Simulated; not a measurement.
# Cr2B4, LDA with spin-orbit coupling: a self-consistent calculation at fixed positions

Program: an electronic-structure code (development build), plane waves with its own PAW datasets. The cell is a crystal's, with a point defect. It was generated, and needn't be a real material.

## Input

Lengths are in Å, energies in eV and positions fractional. Keys for the starting density, mixing and convergence are left out.

```yaml
crystal:
  lattice:
    - [0.066687, 0.048524, 2.922522]
    - [3.027998, 0.017447, 0.067456]
    - [1.518692, 6.471527, -1.320524]
  atoms:
    - { symbol: Cr, position: [0.174512, 0.852713, 0.371641], spin: 3, spin_axis: [0.22409, 0.95489, -0.19485] }
    - { symbol: Cr, position: [0.846933, 0.147943, 0.635881], spin: 3, spin_axis: [0.22409, 0.95489, -0.19485] }
    - { symbol: B, position: [0.343562, 0.652081, 0.719394] }
    - { symbol: B, position: [0.652642, 0.387435, 0.265524] }
    - { symbol: B, position: [0.966683, 0.55168, 0.88363] }
    - { symbol: B, position: [0.063947, 0.445233, 0.124634] }
kpoints:
  mp_grid: { grid: [6, 6, 3], shift: [0.5, 0.0, 0.0] }
magnetization:
  noncollinear: true
  spin_orbit: true
scf:
  occupations: { method: fermi_dirac }
hamiltonian:
  pseudopotentials: { kind: paw_fr }
  xc: lda
basis:
  ecutwfc: 420
```

## Result

- Free energy: -7244.4263 eV per cell, -1207.4044 eV per atom (its zero depends on the PAW datasets)
- Energy extrapolated to zero smearing: -7244.3626 eV per cell
- Valence electrons: 40
- k-points at the start of the run: 108
- Spin: spinor wavefunctions, with every site's spin moment under 0.01 μB

Electrons near each atom are the smooth valence density's integral over a sphere (radii in Å: Cr 1.40, B 1.15). The spheres may overlap, only waves up to 11 Å⁻¹ are summed, and the values aren't ionic charges.

| Atom | Electrons |
|---|---|
| Cr 1 | 13.98 |
| Cr 2 | 14.05 |
| B 3 | 3.27 |
| B 4 | 3.23 |
| B 5 | 3.25 |
| B 6 | 3.40 |

Long-wave Fourier components of the smooth valence density, as its integral over the cell times exp(-iG·r), in electrons:

| h k l | d, Å | Re | Im |
|---|---|---|---|
| 0 0 1 | 6.484 | -14.1 | 0.27 |
| 0 0 2 | 3.242 | -4.46 | -0.25 |
| 0 1 1 | 2.953 | -0.83 | 0.12 |
| 0 1 0 | 2.940 | 6.86 | 0.18 |
| 1 0 0 | 2.868 | 10.4 | -0.91 |
| 1 0 -1 | 2.828 | 5.42 | -0.32 |
| 0 1 2 | 2.491 | -12.9 | 0.69 |
| 0 1 -1 | 2.467 | -15.3 | -0.72 |
| 1 0 1 | 2.457 | -12.9 | 1.42 |
| 1 0 -2 | 2.383 | -12.0 | 0.17 |
| 0 0 3 | 2.161 | 11.1 | -0.67 |
| 1 1 0 | 2.149 | 13.9 | -0.99 |
| 1 1 1 | 2.060 | -11.4 | 1.11 |
| 1 -1 -1 | 2.055 | 12.4 | -0.31 |

This state isn't known to be the ground state.
